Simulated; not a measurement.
# I4Na4O8H16, r2SCAN: a self-consistent calculation at fixed positions

Program: an electronic-structure code (development build), plane waves with its own PAW datasets. The cell is a slab in vacuum. It was generated, and needn't be a real material.

## Input

Lengths are in Å, energies in eV and positions fractional. Keys for the starting density, mixing and convergence are left out.

```yaml
crystal:
  lattice:
    - [10.860996, 0.0, 0.0]
    - [0.913724, -7.089688, 0.0]
    - [0.0, 0.0, 13.535308]
  atoms:
    - { symbol: I, position: [0.507636, 0.042284, 0.193239] }
    - { symbol: I, position: [0.955545, 0.81055, 0.424551] }
    - { symbol: I, position: [0.249954, 0.587589, 0.186583] }
    - { symbol: I, position: [0.702845, 0.375472, 0.417623] }
    - { symbol: Na, position: [0.488021, 0.421045, 0.065548] }
    - { symbol: Na, position: [0.937091, 0.198192, 0.297202] }
    - { symbol: Na, position: [0.814471, 0.421419, 0.083441] }
    - { symbol: Na, position: [0.266344, 0.218941, 0.317471] }
    - { symbol: O, position: [0.825861, 0.116657, 0.163596] }
    - { symbol: O, position: [0.277345, 0.906731, 0.396251] }
    - { symbol: O, position: [0.939253, 0.501415, 0.214885] }
    - { symbol: O, position: [0.393385, 0.265939, 0.435822] }
    - { symbol: O, position: [0.61759, 0.555532, 0.177545] }
    - { symbol: O, position: [0.081486, 0.308596, 0.41399] }
    - { symbol: O, position: [0.126259, 0.09212, 0.208205] }
    - { symbol: O, position: [0.571007, 0.875779, 0.441412] }
    - { symbol: H, position: [0.18587, 0.728935, 0.008745] }
    - { symbol: H, position: [0.639896, 0.512859, 0.242834] }
    - { symbol: H, position: [0.119483, 0.12916, 0.136022] }
    - { symbol: H, position: [0.579487, 0.925141, 0.372748] }
    - { symbol: H, position: [0.623903, 0.688392, 0.183219] }
    - { symbol: H, position: [0.059356, 0.455172, 0.403312] }
    - { symbol: H, position: [0.141897, 0.934489, 0.202441] }
    - { symbol: H, position: [0.59493, 0.734233, 0.428386] }
    - { symbol: H, position: [0.842258, 0.018527, 0.105695] }
    - { symbol: H, position: [0.304903, 0.809826, 0.336479] }
    - { symbol: H, position: [0.451972, 0.811913, 0.03859] }
    - { symbol: H, position: [0.917756, 0.589777, 0.271256] }
    - { symbol: H, position: [0.737647, 0.09115, 0.191263] }
    - { symbol: H, position: [0.192412, 0.861754, 0.407252] }
    - { symbol: H, position: [0.031049, 0.519203, 0.197287] }
    - { symbol: H, position: [0.46878, 0.303792, 0.427874] }
kpoints:
  mp_grid: { grid: [2, 3, 1], shift: [0.5, 0.0, 0.0] }
magnetization:
  spin_polarized: false
scf:
  occupations: { method: fermi_dirac, width: 0.1239 }
  lower_state_search: "off"
hamiltonian:
  pseudopotentials: { kind: paw }
  xc: r2scan
basis:
  ecutwfc: 500
```

## Result

- Free energy: -40868.5025 eV per cell, -1277.1407 eV per atom (its zero depends on the PAW datasets)
- Energy extrapolated to zero smearing: -40868.0960 eV per cell
- Valence electrons: 168
- k-points at the start of the run: 3
- Spin: not polarised

Electrons near each atom are the smooth valence density's integral over a sphere (radii in Å: I 1.40, Na 1.40, O 0.95, H 0.66). The spheres may overlap, only waves up to 11 Å⁻¹ are summed, and the values aren't ionic charges.

| Atom | Electrons |
|---|---|
| I 1 | 15.05 |
| I 2 | 15.03 |
| I 3 | 15.05 |
| I 4 | 15.04 |
| Na 5 | 8.16 |
| Na 6 | 8.33 |
| Na 7 | 8.18 |
| Na 8 | 8.39 |
| O 9 | 5.86 |
| O 10 | 5.82 |
| O 11 | 5.94 |
| O 12 | 5.70 |
| O 13 | 6.04 |
| O 14 | 5.59 |
| O 15 | 5.84 |
| O 16 | 5.87 |
| H 17 | 0.45 |
| H 18 | 1.08 |
| H 19 | 0.95 |
| H 20 | 0.98 |
| H 21 | 1.06 |
| H 22 | 0.87 |
| H 23 | 0.73 |
| H 24 | 0.92 |
| H 25 | 0.86 |
| H 26 | 0.82 |
| H 27 | 0.48 |
| H 28 | 0.96 |
| H 29 | 0.82 |
| H 30 | 0.92 |
| H 31 | 0.86 |
| H 32 | 1.26 |

Long-wave Fourier components of the smooth valence density, as its integral over the cell times exp(-iG·r), in electrons:

| h k l | d, Å | Re | Im |
|---|---|---|---|
| 0 0 1 | 13.535 | -20.6 | -114 |
| 1 0 0 | 10.772 | -1.46 | 2.96 |
| 1 0 1 | 8.428 | -17.0 | -3.96 |
| 1 0 -1 | 8.428 | -8.99 | -1.03 |
| 0 1 0 | 7.090 | -8.33 | -21.2 |
| 0 0 2 | 6.768 | -13.0 | 6.15 |
| 1 1 0 | 6.304 | 6.33 | -4.24 |
| 0 1 1 | 6.280 | -31.6 | 2.03 |
| 0 1 -1 | 6.280 | 3.75 | -2.58 |
| 1 0 2 | 5.731 | -4.40 | 31.9 |
| 1 0 -2 | 5.731 | -7.27 | 0.29 |
| 1 1 1 | 5.714 | 3.26 | -0.64 |
| 1 1 -1 | 5.714 | 14.2 | 0.53 |
| 1 -1 0 | 5.602 | -10.4 | -14.1 |

This state isn't known to be the ground state.
